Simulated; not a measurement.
# LaNi2Ir2, r2SCAN: a self-consistent calculation at fixed positions

Program: an electronic-structure code (development build), plane waves with its own PAW datasets. The cell is a known structure type with other elements put in, then strained and with its atoms displaced. It was generated, and needn't be a real material.

## Input

Lengths are in Å, energies in eV and positions fractional. Keys for the starting density, mixing and convergence are left out.

```yaml
crystal:
  lattice:
    - [0.056122, 3.895746, 0.009256]
    - [4.00258, 0.056122, 0.030864]
    - [1.985753, 1.96286, -5.527577]
  atoms:
    - { symbol: La, position: [0.968894, 0.999334, 0.9915] }
    - { symbol: Ni, position: [0.738643, 0.261974, 0.499753] }
    - { symbol: Ni, position: [0.288231, 0.771422, 0.481841] }
    - { symbol: Ir, position: [0.356113, 0.357637, 0.264281] }
    - { symbol: Ir, position: [0.574397, 0.614211, 0.762951] }
kpoints:
  mp_grid: { grid: [5, 5, 3], shift: [0.0, 0.5, 0.0] }
magnetization:
  spin_polarized: false
scf:
  occupations: { method: cold, width: 0.0934 }
  lower_state_search: "off"
hamiltonian:
  pseudopotentials: { kind: paw }
  xc: r2scan
basis:
  ecutwfc: 500
```

## Result

- Free energy: -41852.7952 eV per cell, -8370.5590 eV per atom (its zero depends on the PAW datasets)
- Energy extrapolated to zero smearing: -41852.7938 eV per cell
- Valence electrons: 81
- k-points at the start of the run: 38
- Spin: not polarised

Electrons near each atom are the smooth valence density's integral over a sphere (radii in Å: La 1.40, Ni 1.38, Ir 1.40). The spheres may overlap, only waves up to 11 Å⁻¹ are summed, and the values aren't ionic charges.

| Atom | Electrons |
|---|---|
| La 1 | 8.25 |
| Ni 2 | 18.02 |
| Ni 3 | 18.11 |
| Ir 4 | 16.21 |
| Ir 5 | 16.14 |

Long-wave Fourier components of the smooth valence density, as its integral over the cell times exp(-iG·r), in electrons:

| h k l | d, Å | Re | Im |
|---|---|---|---|
| 0 0 1 | 5.547 | -25.0 | -1.45 |
| 0 1 0 | 3.782 | -10.2 | -1.53 |
| 0 1 1 | 3.745 | -10.9 | 0.21 |
| 1 0 0 | 3.680 | -17.2 | -2.50 |
| 1 0 1 | 3.670 | -6.57 | -0.75 |
| 1 1 1 | 2.831 | -4.31 | 8.48 |
| 0 0 2 | 2.773 | 11.1 | 6.58 |
| 1 -1 0 | 2.752 | -4.67 | 2.46 |
| 0 1 -1 | 2.737 | 14.1 | 2.48 |
| 0 1 2 | 2.695 | 13.4 | -0.71 |
| 1 0 -1 | 2.688 | 19.3 | 3.04 |
| 1 0 2 | 2.676 | 15.7 | 1.54 |
| 1 1 0 | 2.536 | 28.0 | -3.63 |
| 1 1 2 | 2.507 | 25.8 | -1.15 |

This state isn't known to be the ground state.
